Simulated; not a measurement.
# CrYb3O, PBE: a self-consistent calculation at fixed positions

Program: an electronic-structure code (development build), plane waves with its own PAW datasets. The cell is a known structure type with other elements put in, at an estimated volume. It was generated, and needn't be a real material.

## Input

Lengths are in Å, energies in eV and positions fractional. Keys for the starting density, mixing and convergence are left out.

```yaml
crystal:
  lattice:
    - [4.47685408, 0.0, 0.0]
    - [0.0, 4.47685408, 0.0]
    - [0.0, 0.0, 4.47685408]
  atoms:
    - { symbol: Cr, position: [0.5, 0.5, 0.5], spin: 3, spin_axis: [0.44721, 0.0, 0.89443] }
    - { symbol: Yb, position: [0.5, 0.0, 0.0], spin: 1, spin_axis: [0.44721, 0.0, -0.89443] }
    - { symbol: Yb, position: [0.0, 0.5, 0.0], spin: 1, spin_axis: [0.44721, 0.0, 0.89443] }
    - { symbol: Yb, position: [0.0, 0.0, 0.5], spin: 1, spin_axis: [0.44721, 0.0, -0.89443] }
    - { symbol: O, position: [0.0, 0.0, 0.0] }
kpoints:
  mp_grid: { grid: [4, 4, 4], shift: [0.0, 0.0, 0.0] }
magnetization:
  noncollinear: true
  spin_orbit: false
scf:
  occupations: { method: gaussian, width: 0.1438 }
hamiltonian:
  pseudopotentials: { kind: paw }
  xc: pbe
basis:
  ecutwfc: 420
```

## Result

- Free energy: -45331.2031 eV per cell, -9066.2406 eV per atom (its zero depends on the PAW datasets)
- Energy extrapolated to zero smearing: -45331.1776 eV per cell
- Valence electrons: 92
- k-points at the start of the run: 18
- Spin: spinor wavefunctions
- Total spin moment of the cell: about (1.8, 0.0, 3.2) μB

Electrons near each atom are the smooth valence density's integral over a sphere (radii in Å: Cr 1.40, Yb 1.40, O 0.95). The spheres may overlap, only waves up to 11 Å⁻¹ are summed, and the values aren't ionic charges. The spin moments are the program's own, under a smooth weight round each atom that overlaps its neighbours', so an atom can show some of a neighbour's spin and they needn't add up to the total.

| Atom | Electrons | Spin moment (x, y, z), μB |
|---|---|---|
| Cr 1 | 13.11 | 1.48, 0.00, 2.60 |
| Yb 2 | 22.38 | 0.05, 0.00, 0.09 |
| Yb 3 | 22.38 | 0.05, 0.00, 0.09 |
| Yb 4 | 22.38 | 0.05, 0.00, 0.09 |
| O 5 | 5.85 | 0.00, 0.00, 0.00 |

Long-wave Fourier components of the smooth valence density, as its integral over the cell times exp(-iG·r), in electrons:

| h k l | d, Å | Re | Im |
|---|---|---|---|
| 0 0 1 | 4.477 | 13.5 | 0.00 |
| 0 1 0 | 4.477 | 13.5 | 0.00 |
| 1 0 0 | 4.477 | 13.5 | 0.00 |
| 0 1 1 | 3.166 | -2.68 | 0.00 |
| 0 1 -1 | 3.166 | -2.68 | 0.00 |
| 1 0 1 | 3.166 | -2.68 | 0.00 |
| 1 0 -1 | 3.166 | -2.68 | 0.00 |
| 1 1 0 | 3.166 | -2.68 | 0.00 |
| 1 -1 0 | 3.166 | -2.68 | 0.00 |
| 1 1 1 | 2.585 | -49.0 | 0.00 |
| 1 1 -1 | 2.585 | -49.0 | 0.00 |
| 1 -1 1 | 2.585 | -49.0 | 0.00 |
| 1 -1 -1 | 2.585 | -49.0 | 0.00 |
| 0 0 2 | 2.238 | 50.9 | 0.00 |

This state isn't known to be the ground state.
